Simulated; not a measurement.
# RbCd4As3, a composed functional: a self-consistent calculation at fixed positions

Program: an electronic-structure code (development build), plane waves with its own PAW datasets. The cell is strained, with displaced atoms. It was generated, and needn't be a real material.

## Input

Lengths are in Å, energies in eV and positions fractional. Keys for the starting density, mixing and convergence are left out.

```yaml
crystal:
  lattice:
    - [4.393378, 0.025093, 0.021583]
    - [-2.174958, 3.788699, -0.076652]
    - [-2.13005, 1.045256, 11.981467]
  atoms:
    - { symbol: Rb, position: [0.548396, 0.539044, 0.516368] }
    - { symbol: Cd, position: [0.073418, 0.92872, 0.242086] }
    - { symbol: Cd, position: [0.896413, 0.127125, 0.737101] }
    - { symbol: Cd, position: [0.303661, 0.741044, 0.933063] }
    - { symbol: Cd, position: [0.716189, 0.353397, 0.112158] }
    - { symbol: As, position: [0.261682, 0.868904, 0.692538] }
    - { symbol: As, position: [0.761497, 0.219754, 0.295842] }
    - { symbol: As, position: [0.013979, 0.00086, 0.99137] }
kpoints:
  mp_grid: { grid: [5, 5, 2], shift: [0.5, 0.5, 0.0] }
magnetization:
  spin_polarized: false
scf:
  occupations: { method: fermi_dirac }
  lower_state_search: "off"
hamiltonian:
  pseudopotentials: { kind: paw }
  xc: { exchange: r2scan, correlation: pbesol }
basis:
  ecutwfc: 500
```

## Result

- Free energy: -51004.1407 eV per cell, -6375.5176 eV per atom (its zero depends on the PAW datasets)
- Energy extrapolated to zero smearing: -51004.1387 eV per cell
- Valence electrons: 134
- k-points at the start of the run: 26
- Spin: not polarised

Electrons near each atom are the smooth valence density's integral over a sphere (radii in Å: Rb 1.40, Cd 1.40, As 1.40). The spheres may overlap, only waves up to 11 Å⁻¹ are summed, and the values aren't ionic charges.

| Atom | Electrons |
|---|---|
| Rb 1 | 7.50 |
| Cd 2 | 18.86 |
| Cd 3 | 18.85 |
| Cd 4 | 18.83 |
| Cd 5 | 18.96 |
| As 6 | 14.29 |
| As 7 | 14.47 |
| As 8 | 14.34 |

Long-wave Fourier components of the smooth valence density, as its integral over the cell times exp(-iG·r), in electrons:

| h k l | d, Å | Re | Im |
|---|---|---|---|
| 0 0 1 | 12.008 | 28.7 | -3.32 |
| 0 0 2 | 6.004 | -21.8 | -10.5 |
| 0 0 3 | 4.003 | 24.1 | 7.57 |
| 1 0 0 | 3.798 | 24.1 | 3.52 |
| 0 1 0 | 3.792 | 30.9 | -2.83 |
| 1 -1 -1 | 3.753 | 19.8 | -0.81 |
| 1 0 -1 | 3.746 | -12.0 | -1.62 |
| 1 -1 0 | 3.723 | -16.2 | -8.11 |
| 0 1 1 | 3.692 | -10.2 | 12.5 |
| 0 1 -1 | 3.545 | 20.1 | -2.97 |
| 1 0 1 | 3.508 | 29.3 | -7.38 |
| 1 -1 -2 | 3.457 | 30.0 | 2.46 |
| 1 0 -2 | 3.389 | -33.8 | -8.94 |
| 1 -1 1 | 3.387 | -32.8 | -7.36 |

This state isn't known to be the ground state.
